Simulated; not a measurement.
# TmInNi4, r2SCAN: a self-consistent calculation at fixed positions

Program: an electronic-structure code (development build), plane waves with its own PAW datasets. The cell is strained, with displaced atoms. It was generated, and needn't be a real material.

## Input

Lengths are in Å, energies in eV and positions fractional. Keys for the starting density, mixing and convergence are left out.

```yaml
crystal:
  lattice:
    - [0.022418, 3.618901, 3.547849]
    - [3.499991, 0.025084, 3.545182]
    - [3.542847, 3.659091, -0.017772]
  atoms:
    - { symbol: Tm, position: [0.716486, 0.755613, 0.771216] }
    - { symbol: In, position: [0.019761, 0.01851, 0.934691] }
    - { symbol: Ni, position: [0.430708, 0.342734, 0.340904] }
    - { symbol: Ni, position: [0.916542, 0.345601, 0.378879] }
    - { symbol: Ni, position: [0.381713, 0.297492, 0.874534] }
    - { symbol: Ni, position: [0.342928, 0.948459, 0.305797] }
kpoints:
  mp_grid: { grid: [5, 5, 4], shift: [0.5, 0.0, 0.5] }
magnetization:
  spin_polarized: false
scf:
  occupations: { method: fermi_dirac, width: 0.0683 }
  lower_state_search: standard
hamiltonian:
  pseudopotentials: { kind: paw }
  xc: r2scan
basis:
  ecutwfc: 500
```

## Result

- Free energy: -41914.4821 eV per cell, -6985.7470 eV per atom (its zero depends on the PAW datasets)
- Energy extrapolated to zero smearing: -41914.3547 eV per cell
- Valence electrons: 108
- k-points at the start of the run: 50
- Spin: not polarised

Electrons near each atom are the smooth valence density's integral over a sphere (radii in Å: Tm 1.40, In 1.40, Ni 1.38). The spheres may overlap, only waves up to 11 Å⁻¹ are summed, and the values aren't ionic charges.

| Atom | Electrons |
|---|---|
| Tm 1 | 21.09 |
| In 2 | 11.59 |
| Ni 3 | 17.72 |
| Ni 4 | 17.94 |
| Ni 5 | 18.14 |
| Ni 6 | 18.25 |

Long-wave Fourier components of the smooth valence density, as its integral over the cell times exp(-iG·r), in electrons:

| h k l | d, Å | Re | Im |
|---|---|---|---|
| 0 0 1 | 4.153 | -2.76 | -5.15 |
| 1 1 1 | 4.125 | -15.2 | -1.04 |
| 1 0 0 | 4.091 | -14.9 | -5.29 |
| 0 1 0 | 4.087 | 2.94 | -18.2 |
| 1 0 1 | 3.626 | -20.5 | -1.30 |
| 1 1 0 | 3.555 | -17.6 | -6.12 |
| 0 1 1 | 3.510 | -10.4 | 5.69 |
| 1 1 2 | 2.545 | 18.9 | -1.11 |
| 0 1 -1 | 2.544 | 25.5 | 4.54 |
| 2 1 1 | 2.533 | 19.5 | 21.2 |
| 1 0 -1 | 2.505 | 16.7 | -4.50 |
| 1 -1 0 | 2.499 | 20.1 | -11.6 |
| 1 2 1 | 2.491 | 16.1 | 11.6 |
| 1 0 2 | 2.191 | 25.3 | -11.6 |

This state isn't known to be the ground state.
